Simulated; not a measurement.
# Ru2Si8Zn2, PBE: a self-consistent calculation at fixed positions

Program: an electronic-structure code (development build), plane waves with its own PAW datasets. The cell is a known structure type with other elements put in, then strained and with its atoms displaced. It was generated, and needn't be a real material.

## Input

Lengths are in Å, energies in eV and positions fractional. Keys for the starting density, mixing and convergence are left out.

```yaml
crystal:
  lattice:
    - [-0.041234, 5.795149, 0.045954]
    - [6.047025, -0.041234, -0.050089]
    - [3.044398, 2.838881, -4.90795]
  atoms:
    - { symbol: Ru, position: [0.25581, 0.237831, 0.499047] }
    - { symbol: Ru, position: [0.745019, 0.754997, 0.508288] }
    - { symbol: Si, position: [0.707826, 0.508953, 0.287358] }
    - { symbol: Si, position: [0.528966, 0.023891, 0.264321] }
    - { symbol: Si, position: [0.014854, 0.19595, 0.278687] }
    - { symbol: Si, position: [0.212977, 0.702329, 0.27753] }
    - { symbol: Si, position: [0.805839, 0.301894, 0.707155] }
    - { symbol: Si, position: [0.976842, 0.779748, 0.732744] }
    - { symbol: Si, position: [0.471879, 0.988618, 0.723424] }
    - { symbol: Si, position: [0.299605, 0.488402, 0.722598] }
    - { symbol: Zn, position: [0.013711, 0.008863, 0.983555] }
    - { symbol: Zn, position: [0.494235, 0.503263, 3.0e-05] }
kpoints:
  mp_grid: { grid: [4, 4, 4], shift: [0.5, 0.0, 0.5] }
magnetization:
  spin_polarized: false
scf:
  occupations: { method: fermi_dirac }
  lower_state_search: "off"
hamiltonian:
  pseudopotentials: { kind: paw }
  xc: pbe
basis:
  ecutwfc: 420
```

## Result

- Free energy: -23482.9386 eV per cell, -1956.9116 eV per atom (its zero depends on the PAW datasets)
- Energy extrapolated to zero smearing: -23482.9082 eV per cell
- Valence electrons: 88
- k-points at the start of the run: 32
- Spin: not polarised

Electrons near each atom are the smooth valence density's integral over a sphere (radii in Å: Ru 1.40, Si 1.40, Zn 1.40). The spheres may overlap, only waves up to 11 Å⁻¹ are summed, and the values aren't ionic charges.

| Atom | Electrons |
|---|---|
| Ru 1 | 15.84 |
| Ru 2 | 15.82 |
| Si 3 | 3.48 |
| Si 4 | 3.50 |
| Si 5 | 3.55 |
| Si 6 | 3.45 |
| Si 7 | 3.49 |
| Si 8 | 3.55 |
| Si 9 | 3.61 |
| Si 10 | 3.54 |
| Zn 11 | 11.81 |
| Zn 12 | 11.85 |

Long-wave Fourier components of the smooth valence density, as its integral over the cell times exp(-iG·r), in electrons:

| h k l | d, Å | Re | Im |
|---|---|---|---|
| 0 1 1 | 5.186 | -2.10 | 0.66 |
| 0 1 0 | 5.109 | 1.17 | -0.46 |
| 1 0 0 | 5.023 | -0.88 | -1.17 |
| 1 0 1 | 4.955 | 0.33 | -0.35 |
| 0 0 1 | 4.905 | -9.12 | 1.66 |
| 1 -1 0 | 4.212 | 38.6 | -0.44 |
| 1 1 1 | 4.155 | 38.7 | -0.43 |
| 1 -1 -1 | 3.232 | -2.80 | -0.65 |
| 1 1 2 | 3.171 | -2.50 | 1.23 |
| 1 1 0 | 3.170 | -2.56 | -1.53 |
| 1 -1 1 | 3.160 | -2.22 | 2.12 |
| 0 2 1 | 3.023 | 33.4 | -0.05 |
| 2 0 1 | 2.897 | 32.4 | -0.46 |
| 0 1 2 | 2.896 | 1.75 | 1.18 |

This state isn't known to be the ground state.
